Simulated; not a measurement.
# Mn2C2O6, a composed functional: a self-consistent calculation at fixed positions

Program: an electronic-structure code (development build), plane waves with its own PAW datasets. The cell is strained, with displaced atoms. It was generated, and needn't be a real material.

## Input

Lengths are in Å, energies in eV and positions fractional. Keys for the starting density, mixing and convergence are left out.

```yaml
crystal:
  lattice:
    - [4.636053, 0.050728, -0.050467]
    - [-2.274095, 3.954181, -0.02254]
    - [-2.358543, 1.240857, 5.132482]
  atoms:
    - { symbol: Mn, position: [0.020329, 0.982867, 0.00246] }
    - { symbol: Mn, position: [0.488788, 0.478977, 0.522427] }
    - { symbol: C, position: [0.2712, 0.737214, 0.765325] }
    - { symbol: C, position: [0.742281, 0.269665, 0.237262] }
    - { symbol: O, position: [0.510025, 0.748436, 0.751202] }
    - { symbol: O, position: [0.212713, 0.017471, 0.727343] }
    - { symbol: O, position: [0.954179, 0.52612, 0.715025] }
    - { symbol: O, position: [0.487981, 0.251179, 0.24734] }
    - { symbol: O, position: [0.765515, 0.946394, 0.267301] }
    - { symbol: O, position: [0.995052, 0.517781, 0.217583] }
kpoints:
  mp_grid: { grid: [5, 5, 4], shift: [0.0, 0.0, 0.5] }
magnetization:
  spin_polarized: false
scf:
  occupations: { method: fermi_dirac }
  lower_state_search: "off"
hamiltonian:
  pseudopotentials: { kind: paw }
  xc: { exchange: { pbe: 0.31, slater: 0.69 }, correlation: pbe }
basis:
  ecutwfc: 420
```

## Result

- Free energy: -11478.2017 eV per cell, -1147.8202 eV per atom (its zero depends on the PAW datasets)
- Energy extrapolated to zero smearing: -11477.9963 eV per cell
- Valence electrons: 74
- k-points at the start of the run: 50
- Spin: not polarised

Electrons near each atom are the smooth valence density's integral over a sphere (radii in Å: Mn 1.40, C 1.06, O 0.95). The spheres may overlap, only waves up to 11 Å⁻¹ are summed, and the values aren't ionic charges.

| Atom | Electrons |
|---|---|
| Mn 1 | 14.52 |
| Mn 2 | 14.63 |
| C 3 | 6.55 |
| C 4 | 6.48 |
| O 5 | 6.20 |
| O 6 | 5.86 |
| O 7 | 5.94 |
| O 8 | 6.11 |
| O 9 | 5.68 |
| O 10 | 6.11 |

Long-wave Fourier components of the smooth valence density, as its integral over the cell times exp(-iG·r), in electrons:

| h k l | d, Å | Re | Im |
|---|---|---|---|
| 0 0 1 | 5.121 | -0.65 | 1.54 |
| 1 0 0 | 3.881 | 0.97 | -0.64 |
| 0 1 0 | 3.873 | -0.70 | 2.21 |
| 1 -1 -1 | 3.848 | -0.93 | -2.98 |
| 1 0 -1 | 3.623 | 9.65 | 0.68 |
| 1 -1 0 | 3.516 | 12.9 | -6.19 |
| 0 1 1 | 3.499 | 8.97 | 1.09 |
| 0 1 -1 | 2.796 | 28.7 | 3.46 |
| 1 -1 -2 | 2.769 | 29.5 | -0.81 |
| 1 0 1 | 2.743 | 29.2 | -2.04 |
| 0 0 2 | 2.561 | -7.59 | -6.47 |
| 1 0 -2 | 2.483 | 1.26 | -2.03 |
| 1 -1 1 | 2.422 | -0.91 | -0.06 |
| 0 1 2 | 2.405 | -0.40 | 3.12 |

This state isn't known to be the ground state.
